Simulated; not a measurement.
# GaK2I6, PBE with spin-orbit coupling: a self-consistent calculation at fixed positions

Program: an electronic-structure code (development build), plane waves with its own PAW datasets. The cell is a known structure type with other elements put in, then strained and with its atoms displaced. It was generated, and needn't be a real material.

## Input

Lengths are in Å, energies in eV and positions fractional. Keys for the starting density, mixing and convergence are left out.

```yaml
crystal:
  lattice:
    - [0.019779, 5.772735, 5.888744]
    - [5.821148, 0.016484, 5.892039]
    - [5.780178, 5.735059, 0.057455]
  atoms:
    - { symbol: Ga, position: [0.021595, 0.954687, 0.043292] }
    - { symbol: K, position: [0.259551, 0.278566, 0.227068] }
    - { symbol: K, position: [0.751849, 0.711037, 0.798367] }
    - { symbol: I, position: [0.750466, 0.236249, 0.248915] }
    - { symbol: I, position: [0.23249, 0.770144, 0.270371] }
    - { symbol: I, position: [0.226615, 0.754235, 0.803524] }
    - { symbol: I, position: [0.778024, 0.258836, 0.731721] }
    - { symbol: I, position: [0.196548, 0.274949, 0.767173] }
    - { symbol: I, position: [0.802045, 0.688472, 0.250675] }
kpoints:
  mp_grid: { grid: [3, 3, 3], shift: [0.0, 0.5, 0.0] }
magnetization:
  noncollinear: true
  spin_orbit: true
scf:
  occupations: { method: fermi_dirac, width: 0.0112 }
hamiltonian:
  pseudopotentials: { kind: paw_fr }
  xc: pbe
basis:
  ecutwfc: 420
```

## Result

- Free energy: -51960.9698 eV per cell, -5773.4411 eV per atom (its zero depends on the PAW datasets)
- Energy extrapolated to zero smearing: -51960.9681 eV per cell
- Valence electrons: 133
- k-points at the start of the run: 14
- Spin: spinor wavefunctions, with every site's spin moment under 0.01 μB

Electrons near each atom are the smooth valence density's integral over a sphere (radii in Å: Ga 1.40, K 1.40, I 1.40). The spheres may overlap, only waves up to 11 Å⁻¹ are summed, and the values aren't ionic charges.

| Atom | Electrons |
|---|---|
| Ga 1 | 11.89 |
| K 2 | 7.78 |
| K 3 | 7.77 |
| I 4 | 15.05 |
| I 5 | 15.14 |
| I 6 | 15.13 |
| I 7 | 15.02 |
| I 8 | 15.05 |
| I 9 | 15.07 |

Long-wave Fourier components of the smooth valence density, as its integral over the cell times exp(-iG·r), in electrons:

| h k l | d, Å | Re | Im |
|---|---|---|---|
| 1 1 1 | 6.731 | 16.3 | -1.68 |
| 0 1 0 | 6.706 | 2.76 | 2.17 |
| 1 0 0 | 6.702 | 27.7 | -1.48 |
| 0 0 1 | 6.644 | 17.7 | -4.35 |
| 1 1 0 | 5.861 | 26.0 | -2.34 |
| 0 1 1 | 5.790 | 25.0 | 3.48 |
| 1 0 1 | 5.745 | 24.0 | -5.86 |
| 1 2 1 | 4.141 | -1.86 | -8.02 |
| 2 1 1 | 4.122 | -1.03 | -1.45 |
| 1 0 -1 | 4.098 | -0.51 | -5.84 |
| 1 -1 0 | 4.086 | -7.48 | -9.86 |
| 0 1 -1 | 4.084 | -4.86 | 9.52 |
| 1 1 2 | 4.071 | -1.32 | 2.99 |
| 2 2 1 | 3.542 | 10.6 | -0.22 |

This state isn't known to be the ground state.
